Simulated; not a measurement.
# Ge2Ca2Mn2Si, r2SCAN with spin-orbit coupling: a self-consistent calculation at fixed positions

Program: an electronic-structure code (development build), plane waves with its own PAW datasets. The cell is a crystal's, with a point defect. It was generated, and needn't be a real material.

## Input

Lengths are in Å, energies in eV and positions fractional. Keys for the starting density, mixing and convergence are left out.

```yaml
crystal:
  lattice:
    - [4.52761, -0.003197, -0.000734]
    - [-0.003197, 4.514022, -0.002704]
    - [-0.001246, -0.004593, 7.699606]
  atoms:
    - { symbol: Ge, position: [0.001932, 0.486306, 0.699739] }
    - { symbol: Ge, position: [0.513269, 0.986237, 0.279139] }
    - { symbol: Ca, position: [0.000979, 0.49354, 0.157598] }
    - { symbol: Ca, position: [0.509968, 0.993652, 0.845262] }
    - { symbol: Mn, position: [0.001568, 0.002139, 0.014178], spin: 4.5, spin_axis: [1.0, -0.00071, -0.00016] }
    - { symbol: Mn, position: [0.491822, 0.489278, 0.997128], spin: 4.5, spin_axis: [1.0, -0.00071, -0.00016] }
    - { symbol: Si, position: [0.567379, 0.543339, 0.535972] }
kpoints:
  mp_grid: { grid: [4, 4, 3], shift: [0.0, 0.0, 0.5] }
magnetization:
  noncollinear: true
  spin_orbit: true
scf:
  occupations: { method: fermi_dirac }
hamiltonian:
  pseudopotentials: { kind: paw_fr }
  xc: r2scan
basis:
  ecutwfc: 500
```

## Result

- Free energy: -20682.3017 eV per cell, -2954.6145 eV per atom (its zero depends on the PAW datasets)
- Energy extrapolated to zero smearing: -20682.2378 eV per cell
- Valence electrons: 82
- k-points at the start of the run: 48
- Spin: spinor wavefunctions
- Total spin moment of the cell: about (7.6, 0.0, 0.0) μB

Electrons near each atom are the smooth valence density's integral over a sphere (radii in Å: Ge 1.40, Ca 1.40, Mn 1.40, Si 1.40). The spheres may overlap, only waves up to 11 Å⁻¹ are summed, and the values aren't ionic charges. The spin moments are the program's own, under a smooth weight round each atom that overlaps its neighbours', so an atom can show some of a neighbour's spin and they needn't add up to the total.

| Atom | Electrons | Spin moment (x, y, z), μB |
|---|---|---|
| Ge 1 | 12.78 | -0.02, 0.00, 0.00 |
| Ge 2 | 12.65 | -0.07, 0.00, 0.00 |
| Ca 3 | 8.77 | 0.08, 0.00, 0.00 |
| Ca 4 | 8.74 | 0.08, 0.00, 0.00 |
| Mn 5 | 14.28 | 3.46, 0.00, 0.00 |
| Mn 6 | 14.30 | 3.55, 0.00, 0.00 |
| Si 7 | 3.01 | 0.04, 0.00, 0.00 |

Long-wave Fourier components of the smooth valence density, as its integral over the cell times exp(-iG·r), in electrons:

| h k l | d, Å | Re | Im |
|---|---|---|---|
| 0 0 1 | 7.700 | 28.3 | -0.77 |
| 1 0 0 | 4.528 | -1.96 | 1.44 |
| 0 1 0 | 4.514 | -2.07 | -0.41 |
| 1 0 -1 | 3.903 | -0.38 | -9.80 |
| 1 0 1 | 3.902 | 0.54 | 7.04 |
| 0 1 -1 | 3.896 | 1.93 | 10.4 |
| 0 1 1 | 3.892 | 4.43 | -13.0 |
| 0 0 2 | 3.850 | 1.00 | -4.98 |
| 1 -1 0 | 3.199 | -8.77 | 3.21 |
| 1 1 0 | 3.194 | -9.31 | -0.62 |
| 1 -1 1 | 2.955 | 18.5 | -0.32 |
| 1 -1 -1 | 2.954 | 17.5 | 0.16 |
| 1 1 -1 | 2.952 | 17.6 | 1.99 |
| 1 1 1 | 2.949 | 18.6 | 1.58 |

This state isn't known to be the ground state.
